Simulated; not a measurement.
# AuO6Ho3, PBE: a self-consistent calculation at fixed positions

Program: an electronic-structure code (development build), plane waves with its own PAW datasets. The cell is a known structure type with other elements put in, at an estimated volume. It was generated, and needn't be a real material.

## Input

Lengths are in Å, energies in eV and positions fractional. Keys for the starting density, mixing and convergence are left out.

```yaml
crystal:
  lattice:
    - [3.62833286, 0.0, 0.0]
    - [-0.07863692, 5.48116457, 0.0]
    - [-1.54696693, -0.1342128, 6.70840417]
  atoms:
    - { symbol: Au, position: [0.0, 0.0, 0.0], spin: 0.0 }
    - { symbol: O, position: [0.13, 0.797, 0.793], spin: 0.0 }
    - { symbol: O, position: [0.87, 0.203, 0.207], spin: 0.0 }
    - { symbol: O, position: [0.162, 0.303, 0.885], spin: 0.0 }
    - { symbol: O, position: [0.838, 0.697, 0.115], spin: 0.0 }
    - { symbol: Ho, position: [0.0, 0.0, 0.5], spin: 4.0 }
    - { symbol: Ho, position: [0.3886, 0.4763, 0.2362], spin: 4.0 }
    - { symbol: Ho, position: [0.6114, 0.5237, 0.7638], spin: 4.0 }
    - { symbol: O, position: [0.484, 0.741, 0.478], spin: 0.0 }
    - { symbol: O, position: [0.516, 0.259, 0.522], spin: 0.0 }
kpoints:
  mp_grid: { grid: [5, 4, 3], shift: [0.0, 0.5, 0.5] }
magnetization:
  spin_polarized: true
scf:
  occupations: { method: fermi_dirac }
hamiltonian:
  pseudopotentials: { kind: paw }
  xc: pbe
basis:
  ecutwfc: 420
```

## Result

- Free energy: -50522.5118 eV per cell, -5052.2512 eV per atom (its zero depends on the PAW datasets)
- Energy extrapolated to zero smearing: -50522.4939 eV per cell
- Valence electrons: 118
- k-points at the start of the run: 30
- Spin: collinear
- Total spin moment of the cell: about 12.0 μB

Electrons near each atom are the smooth valence density's integral over a sphere (radii in Å: Au 1.40, O 0.95, Ho 1.40). The spheres may overlap, only waves up to 11 Å⁻¹ are summed, and the values aren't ionic charges. The spin moments are the program's own, from other spheres that don't overlap.

| Atom | Electrons | Spin moment, μB |
|---|---|---|
| Au 1 | 18.44 | 0.01 |
| O 2 | 5.75 | 0.04 |
| O 3 | 5.75 | 0.04 |
| O 4 | 5.69 | 0.03 |
| O 5 | 5.69 | 0.03 |
| Ho 6 | 18.94 | 3.84 |
| Ho 7 | 18.99 | 3.84 |
| Ho 8 | 18.99 | 3.84 |
| O 9 | 5.74 | 0.06 |
| O 10 | 5.74 | 0.06 |

Long-wave Fourier components of the smooth valence density, as its integral over the cell times exp(-iG·r), in electrons:

| h k l | d, Å | Re | Im |
|---|---|---|---|
| 0 0 1 | 6.708 | 1.73 | 0.00 |
| 0 1 0 | 5.480 | -2.34 | 0.00 |
| 0 1 -1 | 4.286 | 0.79 | 0.00 |
| 0 1 1 | 4.203 | -12.2 | 0.00 |
| 1 0 0 | 3.535 | 7.00 | 0.00 |
| 1 0 -1 | 3.465 | 18.3 | 0.00 |
| 0 0 2 | 3.354 | 0.92 | 0.00 |
| 1 -1 0 | 2.996 | 48.7 | 0.00 |
| 1 1 0 | 2.946 | 42.9 | 0.00 |
| 1 -1 -1 | 2.939 | -14.7 | 0.00 |
| 1 1 -1 | 2.919 | -22.3 | 0.00 |
| 0 1 -2 | 2.887 | 46.0 | 0.00 |
| 1 0 1 | 2.872 | 4.19 | 0.00 |
| 0 1 2 | 2.836 | 47.0 | 0.00 |

This state isn't known to be the ground state. An open f shell has many self-consistent states, and a run often ends in a higher one.
